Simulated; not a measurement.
# PLiSe4ZnS, r2SCAN: a self-consistent calculation at fixed positions

Program: an electronic-structure code (development build), plane waves with its own PAW datasets. The cell is a crystal's, with a point defect. It was generated, and needn't be a real material.

## Input

Lengths are in Å, energies in eV and positions fractional. Keys for the starting density, mixing and convergence are left out.

```yaml
crystal:
  lattice:
    - [-0.02356, 6.104083, -0.081803]
    - [6.49109, -0.02356, 0.071273]
    - [3.178404, 3.103802, -4.861923]
  atoms:
    - { symbol: P, position: [0.735067, 0.253644, 0.513059] }
    - { symbol: Li, position: [0.486643, 0.480793, 0.008816] }
    - { symbol: Se, position: [0.390324, 0.912196, 0.745094] }
    - { symbol: Se, position: [0.082334, 0.160704, 0.258086] }
    - { symbol: Se, position: [0.870681, 0.337301, 0.73515] }
    - { symbol: Se, position: [0.634697, 0.583333, 0.278297] }
    - { symbol: Zn, position: [0.004998, 0.015847, 0.990412] }
    - { symbol: S, position: [0.202869, 0.749762, 0.315834] }
kpoints:
  mp_grid: { grid: [4, 4, 4], shift: [0.5, 0.0, 0.0] }
magnetization:
  spin_polarized: false
scf:
  occupations: { method: fermi_dirac }
  lower_state_search: "off"
hamiltonian:
  pseudopotentials: { kind: paw }
  xc: r2scan
basis:
  ecutwfc: 500
```

## Result

- Free energy: -27109.6011 eV per cell, -3388.7001 eV per atom (its zero depends on the PAW datasets)
- Energy extrapolated to zero smearing: -27109.5359 eV per cell
- Valence electrons: 90
- k-points at the start of the run: 32
- Spin: not polarised

Electrons near each atom are the smooth valence density's integral over a sphere (radii in Å: P 1.39, Li 1.40, Se 1.40, Zn 1.40, S 1.32). The spheres may overlap, only waves up to 11 Å⁻¹ are summed, and the values aren't ionic charges.

| Atom | Electrons |
|---|---|
| P 1 | 4.80 |
| Li 2 | 2.65 |
| Se 3 | 15.04 |
| Se 4 | 15.09 |
| Se 5 | 15.12 |
| Se 6 | 15.03 |
| Zn 7 | 11.18 |
| S 8 | 5.09 |

Long-wave Fourier components of the smooth valence density, as its integral over the cell times exp(-iG·r), in electrons:

| h k l | d, Å | Re | Im |
|---|---|---|---|
| 0 1 0 | 5.452 | 7.94 | -9.57 |
| 0 1 1 | 5.341 | 14.2 | 10.4 |
| 1 0 1 | 5.229 | 6.21 | -8.96 |
| 1 0 0 | 5.106 | 10.6 | 3.17 |
| 0 0 1 | 4.854 | 2.62 | -3.23 |
| 1 -1 0 | 4.461 | 3.41 | 2.02 |
| 1 1 1 | 4.430 | 7.16 | -3.87 |
| 1 -1 1 | 3.343 | 13.0 | -39.5 |
| 1 1 2 | 3.279 | 10.6 | 45.4 |
| 1 1 0 | 3.266 | 17.4 | -44.3 |
| 0 2 1 | 3.245 | -27.1 | 1.94 |
| 1 -1 -1 | 3.230 | 12.3 | 41.4 |
| 2 0 1 | 3.051 | -30.4 | 1.18 |
| 0 1 -1 | 2.922 | 5.83 | -8.09 |

This state isn't known to be the ground state.
